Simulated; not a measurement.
# Cl4Be2, PBE: a self-consistent calculation at fixed positions

Program: an electronic-structure code (development build), plane waves with its own PAW datasets. The cell is a known structure type with other elements put in, then strained and with its atoms displaced. It was generated, and needn't be a real material.

## Input

Lengths are in Å, energies in eV and positions fractional. Keys for the starting density, mixing and convergence are left out.

```yaml
crystal:
  lattice:
    - [-0.046864, -0.00411, 5.046604]
    - [5.068505, -0.005499, -0.046786]
    - [2.55252, 4.809914, -2.550548]
  atoms:
    - { symbol: Cl, position: [0.140075, 0.130082, 0.231248] }
    - { symbol: Cl, position: [0.880069, 0.89211, 0.768657] }
    - { symbol: Cl, position: [0.401076, 0.359252, 0.76058] }
    - { symbol: Cl, position: [0.661601, 0.65481, 0.231605] }
    - { symbol: Be, position: [0.288654, 0.990179, 0.999566] }
    - { symbol: Be, position: [0.743208, 0.056853, 0.992614] }
kpoints:
  mp_grid: { grid: [4, 4, 4], shift: [0.5, 0.0, 0.0] }
magnetization:
  spin_polarized: false
scf:
  occupations: { method: fermi_dirac, width: 0.0236 }
  lower_state_search: "off"
hamiltonian:
  pseudopotentials: { kind: paw }
  xc: pbe
basis:
  ecutwfc: 420
```

## Result

- Free energy: -4511.3775 eV per cell, -751.8963 eV per atom (its zero depends on the PAW datasets)
- Energy extrapolated to zero smearing: -4511.3775 eV per cell
- Valence electrons: 32
- k-points at the start of the run: 32
- Spin: not polarised

Electrons near each atom are the smooth valence density's integral over a sphere (radii in Å: Cl 1.28, Be 1.31). The spheres may overlap, only waves up to 11 Å⁻¹ are summed, and the values aren't ionic charges.

| Atom | Electrons |
|---|---|
| Cl 1 | 6.27 |
| Cl 2 | 6.26 |
| Cl 3 | 6.35 |
| Cl 4 | 6.28 |
| Be 5 | 2.25 |
| Be 6 | 2.67 |

Long-wave Fourier components of the smooth valence density, as its integral over the cell times exp(-iG·r), in electrons:

| h k l | d, Å | Re | Im |
|---|---|---|---|
| 0 0 1 | 4.811 | 4.51 | 0.07 |
| 0 1 0 | 4.488 | 3.40 | -0.52 |
| 0 1 1 | 4.480 | 3.54 | 0.06 |
| 1 0 -1 | 4.472 | 0.15 | 1.28 |
| 1 0 0 | 4.466 | -0.10 | 1.01 |
| 1 -1 -1 | 3.609 | 0.93 | 0.10 |
| 1 1 0 | 3.543 | -1.30 | 0.38 |
| 1 -1 0 | 2.888 | 12.9 | -0.97 |
| 1 -1 -2 | 2.886 | -13.1 | 1.31 |
| 1 1 -1 | 2.857 | 12.5 | -2.48 |
| 1 1 1 | 2.849 | -12.7 | 2.28 |
| 0 1 -1 | 2.713 | -0.08 | -0.12 |
| 1 0 -2 | 2.709 | 0.07 | -0.49 |
| 0 1 2 | 2.707 | -0.22 | 0.30 |

This state isn't known to be the ground state.
